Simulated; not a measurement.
# NiSnDy, a composed functional: a self-consistent calculation at fixed positions

Program: an electronic-structure code (development build), plane waves with its own PAW datasets. The cell is a known structure type with other elements put in, at an estimated volume. It was generated, and needn't be a real material.

## Input

Lengths are in Å, energies in eV and positions fractional. Keys for the starting density, mixing and convergence are left out.

```yaml
crystal:
  lattice:
    - [0.0, 3.087916, 3.087916]
    - [3.087916, 0.0, 3.087916]
    - [3.087916, 3.087916, 0.0]
  atoms:
    - { symbol: Ni, position: [0.25, 0.25, 0.25] }
    - { symbol: Sn, position: [0.0, 0.0, 0.0] }
    - { symbol: Dy, position: [0.5, 0.5, 0.5] }
kpoints:
  mp_grid: { grid: [5, 5, 5], shift: [0.0, 0.0, 0.0] }
magnetization:
  spin_polarized: false
scf:
  occupations: { method: fermi_dirac, width: 0.1099 }
  lower_state_search: "off"
hamiltonian:
  pseudopotentials: { kind: paw }
  xc: { exchange: { rpbe: 0.87, b88: 0.13 }, correlation: pbe }
basis:
  ecutwfc: 420
```

## Result

- Free energy: -22496.2294 eV per cell, -7498.7431 eV per atom (its zero depends on the PAW datasets)
- Energy extrapolated to zero smearing: -22495.8068 eV per cell
- Valence electrons: 52
- k-points at the start of the run: 10
- Spin: not polarised

Electrons near each atom are the smooth valence density's integral over a sphere (radii in Å: Ni 1.38, Sn 1.40, Dy 1.40). The spheres may overlap, only waves up to 11 Å⁻¹ are summed, and the values aren't ionic charges.

| Atom | Electrons |
|---|---|
| Ni 1 | 17.92 |
| Sn 2 | 12.45 |
| Dy 3 | 18.09 |

Long-wave Fourier components of the smooth valence density, as the integral over the cell of the density times exp(-iG·r), in electrons:

| h k l | d, Å | Re | Im |
|---|---|---|---|
| 0 1 0 | 3.566 | -4.80 | -14.7 |
| 1 0 0 | 3.566 | -4.80 | -14.7 |
| 0 0 1 | 3.566 | -4.80 | -14.7 |
| 1 1 1 | 3.566 | -4.80 | 14.7 |
| 0 1 1 | 3.088 | 7.45 | 0.00 |
| 1 0 1 | 3.088 | 7.45 | 0.00 |
| 1 1 0 | 3.088 | 7.45 | 0.00 |
| 0 1 -1 | 2.183 | 26.6 | 0.00 |
| 1 0 -1 | 2.183 | 26.6 | 0.00 |
| 1 1 2 | 2.183 | 26.6 | 0.00 |
| 1 2 1 | 2.183 | 26.6 | 0.00 |
| 1 -1 0 | 2.183 | 26.6 | 0.00 |
| 2 1 1 | 2.183 | 26.6 | 0.00 |
| 0 1 2 | 1.862 | -3.18 | 9.76 |

This state isn't known to be the ground state. Spin polarisation was switched off, and a magnetic state may lie much lower.
